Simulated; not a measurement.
# Ru2Ni2, PBE: a self-consistent calculation at fixed positions

Program: an electronic-structure code (development build), plane waves with its own PAW datasets. The cell is a known structure type with other elements put in, at an estimated volume. It was generated, and needn't be a real material.

## Input

Lengths are in Å, energies in eV and positions fractional. Keys for the starting density, mixing and convergence are left out.

```yaml
crystal:
  lattice:
    - [3.783194, 0.0, 0.0]
    - [-1.891597, 3.276343, 0.0]
    - [0.0, 0.0, 4.731129]
  atoms:
    - { symbol: Ru, position: [0.3333, 0.6667, 0.25] }
    - { symbol: Ru, position: [0.6666, 0.3333, 0.75] }
    - { symbol: Ni, position: [0.0, 0.0, 0.0] }
    - { symbol: Ni, position: [0.0, 0.0, 0.5] }
kpoints:
  mp_grid: { grid: [6, 6, 4], shift: [0.0, 0.0, 0.5] }
magnetization:
  spin_polarized: false
scf:
  occupations: { method: fermi_dirac, width: 0.0774 }
  lower_state_search: "off"
hamiltonian:
  pseudopotentials: { kind: paw }
  xc: pbe
basis:
  ecutwfc: 420
```

## Result

- Free energy: -23433.4316 eV per cell, -5858.3579 eV per atom (its zero depends on the PAW datasets)
- Energy extrapolated to zero smearing: -23433.3339 eV per cell
- Valence electrons: 68
- k-points at the start of the run: 26
- Spin: not polarised

Electrons near each atom are the smooth valence density's integral over a sphere (radii in Å: Ru 1.40, Ni 1.38). The spheres may overlap, only waves up to 11 Å⁻¹ are summed, and the values aren't ionic charges.

| Atom | Electrons |
|---|---|
| Ru 1 | 14.97 |
| Ru 2 | 14.97 |
| Ni 3 | 18.06 |
| Ni 4 | 18.06 |

Long-wave Fourier components of the smooth valence density, as its integral over the cell times exp(-iG·r), in electrons:

| h k l | d, Å | Re | Im |
|---|---|---|---|
| 0 1 0 | 3.276 | 17.9 | 0.00 |
| 1 0 0 | 3.276 | 17.9 | 0.00 |
| 1 -1 0 | 3.276 | 17.9 | 0.00 |
| 0 1 1 | 2.693 | 14.9 | 0.00 |
| 0 1 -1 | 2.693 | -14.9 | 0.00 |
| 1 0 1 | 2.693 | -14.9 | 0.00 |
| 1 0 -1 | 2.693 | 14.9 | 0.00 |
| 1 -1 1 | 2.693 | 14.9 | 0.00 |
| 1 -1 -1 | 2.693 | -14.9 | 0.00 |
| 0 0 2 | 2.366 | 8.90 | 0.00 |
| 0 1 2 | 1.918 | 25.4 | 0.00 |
| 0 1 -2 | 1.918 | 25.4 | 0.00 |
| 1 0 2 | 1.918 | 25.4 | 0.00 |
| 1 0 -2 | 1.918 | 25.4 | 0.00 |

This state isn't known to be the ground state.
